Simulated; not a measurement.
# TbCl6LiRb2, PBE: a self-consistent calculation at fixed positions

Program: an electronic-structure code (development build), plane waves with its own PAW datasets. The cell is a known structure type with other elements put in, at an estimated volume. It was generated, and needn't be a real material.

## Input

Lengths are in Å, energies in eV and positions fractional. Keys for the starting density, mixing and convergence are left out.

```yaml
crystal:
  lattice:
    - [0.0, 5.16161508, 5.16161508]
    - [5.16161508, 0.0, 5.16161508]
    - [5.16161508, 5.16161508, 0.0]
  atoms:
    - { symbol: Tb, position: [0.0, 0.0, 0.0] }
    - { symbol: Cl, position: [0.74954, 0.25046, 0.25046] }
    - { symbol: Cl, position: [0.25046, 0.74954, 0.25046] }
    - { symbol: Cl, position: [0.25046, 0.74954, 0.74954] }
    - { symbol: Cl, position: [0.74954, 0.25046, 0.74954] }
    - { symbol: Cl, position: [0.25046, 0.25046, 0.74954] }
    - { symbol: Cl, position: [0.74954, 0.74954, 0.25046] }
    - { symbol: Li, position: [0.5, 0.5, 0.5] }
    - { symbol: Rb, position: [0.25, 0.25, 0.25] }
    - { symbol: Rb, position: [0.75, 0.75, 0.75] }
kpoints:
  mp_grid: { grid: [3, 3, 3], shift: [0.0, 0.0, 0.0] }
magnetization:
  spin_polarized: true
scf:
  occupations: { method: fermi_dirac }
hamiltonian:
  pseudopotentials: { kind: paw }
  xc: pbe
basis:
  ecutwfc: 420
```

## Result

- Free energy: -23180.9875 eV per cell, -2318.0988 eV per atom (its zero depends on the PAW datasets)
- Energy extrapolated to zero smearing: -23180.9463 eV per cell
- Valence electrons: 82
- k-points at the start of the run: 4
- Spin: collinear
- Total spin moment of the cell: about 6.0 μB

Electrons near each atom are the smooth valence density's integral over a sphere (radii in Å: Tb 1.40, Cl 1.28, Li 1.40, Rb 1.40). The spheres may overlap, only waves up to 11 Å⁻¹ are summed, and the values aren't ionic charges. The spin moments are the program's own, from other spheres that don't overlap.

| Atom | Electrons | Spin moment, μB |
|---|---|---|
| Tb 1 | 16.82 | 5.85 |
| Cl 2 | 6.26 | 0.01 |
| Cl 3 | 6.26 | 0.01 |
| Cl 4 | 6.26 | 0.01 |
| Cl 5 | 6.26 | 0.01 |
| Cl 6 | 6.26 | 0.01 |
| Cl 7 | 6.26 | 0.01 |
| Li 8 | 2.59 | 0.00 |
| Rb 9 | 7.43 | 0.00 |
| Rb 10 | 7.43 | 0.00 |

Long-wave Fourier components of the smooth valence density, as its integral over the cell times exp(-iG·r), in electrons:

| h k l | d, Å | Re | Im |
|---|---|---|---|
| 0 0 1 | 5.960 | 13.6 | 0.00 |
| 0 1 0 | 5.960 | 13.6 | 0.00 |
| 1 0 0 | 5.960 | 13.6 | 0.00 |
| 1 1 1 | 5.960 | 13.6 | 0.00 |
| 0 1 1 | 5.162 | 15.8 | 0.00 |
| 1 0 1 | 5.162 | 15.8 | 0.00 |
| 1 1 0 | 5.162 | 15.8 | 0.00 |
| 0 1 -1 | 3.650 | 16.4 | 0.00 |
| 1 0 -1 | 3.650 | 16.4 | 0.00 |
| 1 1 2 | 3.650 | 16.4 | 0.00 |
| 1 2 1 | 3.650 | 16.4 | 0.00 |
| 1 -1 0 | 3.650 | 16.4 | 0.00 |
| 2 1 1 | 3.650 | 16.4 | 0.00 |
| 0 1 2 | 3.113 | 10.0 | 0.00 |

This state isn't known to be the ground state. An open f shell has many self-consistent states, and a run often ends in a higher one.
